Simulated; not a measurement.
# AgHg2Ti, RPBE: a self-consistent calculation at fixed positions

Program: an electronic-structure code (development build), plane waves with its own PAW datasets. The cell is disordered. It was generated, and needn't be a real material.

## Input

Lengths are in Å, energies in eV and positions fractional. Keys for the starting density, mixing and convergence are left out.

```yaml
crystal:
  lattice:
    - [3.857644, 0.968852, -0.596492]
    - [0.219234, 4.191089, 0.091313]
    - [-0.020843, 0.586059, 4.430393]
  atoms:
    - { symbol: Ag, position: [0.61827, 0.143903, 0.195325] }
    - { symbol: Hg, position: [0.787668, 0.448724, 0.595952] }
    - { symbol: Hg, position: [0.408043, 0.066383, 0.677881] }
    - { symbol: Ti, position: [0.093588, 0.712626, 0.990804] }
kpoints:
  mp_grid: { grid: [5, 5, 4], shift: [0.0, 0.0, 0.0] }
magnetization:
  spin_polarized: false
scf:
  occupations: { method: tetrahedron }
  lower_state_search: "off"
hamiltonian:
  pseudopotentials: { kind: paw }
  xc: rpbe
basis:
  ecutwfc: 420
```

## Result

- Free energy: -37753.9257 eV per cell, -9438.4814 eV per atom (its zero depends on the PAW datasets)
- Valence electrons: 71
- k-points at the start of the run: 51
- Spin: not polarised

Electrons near each atom are the smooth valence density's integral over a sphere (radii in Å: Ag 1.40, Hg 1.40, Ti 1.40). The spheres may overlap, only waves up to 11 Å⁻¹ are summed, and the values aren't ionic charges.

| Atom | Electrons |
|---|---|
| Ag 1 | 18.60 |
| Hg 2 | 19.08 |
| Hg 3 | 19.26 |
| Ti 4 | 10.90 |

Long-wave Fourier components of the smooth valence density, as its integral over the cell times exp(-iG·r), in electrons:

| h k l | d, Å | Re | Im |
|---|---|---|---|
| 0 0 1 | 4.350 | -5.49 | 9.10 |
| 0 1 0 | 3.942 | 6.59 | -14.0 |
| 1 0 0 | 3.794 | -12.5 | 11.4 |
| 1 1 0 | 3.294 | -8.40 | 5.14 |
| 0 1 1 | 3.257 | 2.95 | 5.74 |
| 1 0 -1 | 3.141 | -2.53 | -9.88 |
| 0 1 -1 | 2.672 | 8.00 | 11.8 |
| 1 1 1 | 2.644 | 24.7 | 9.76 |
| 1 0 1 | 2.642 | 11.3 | -5.79 |
| 1 1 -1 | 2.609 | -11.5 | 29.3 |
| 1 -1 0 | 2.387 | -25.1 | -22.3 |
| 1 -1 -1 | 2.329 | -11.6 | 4.30 |
| 0 0 2 | 2.175 | -4.08 | -20.2 |
| 0 1 2 | 2.086 | -22.8 | 9.29 |

This state isn't known to be the ground state.
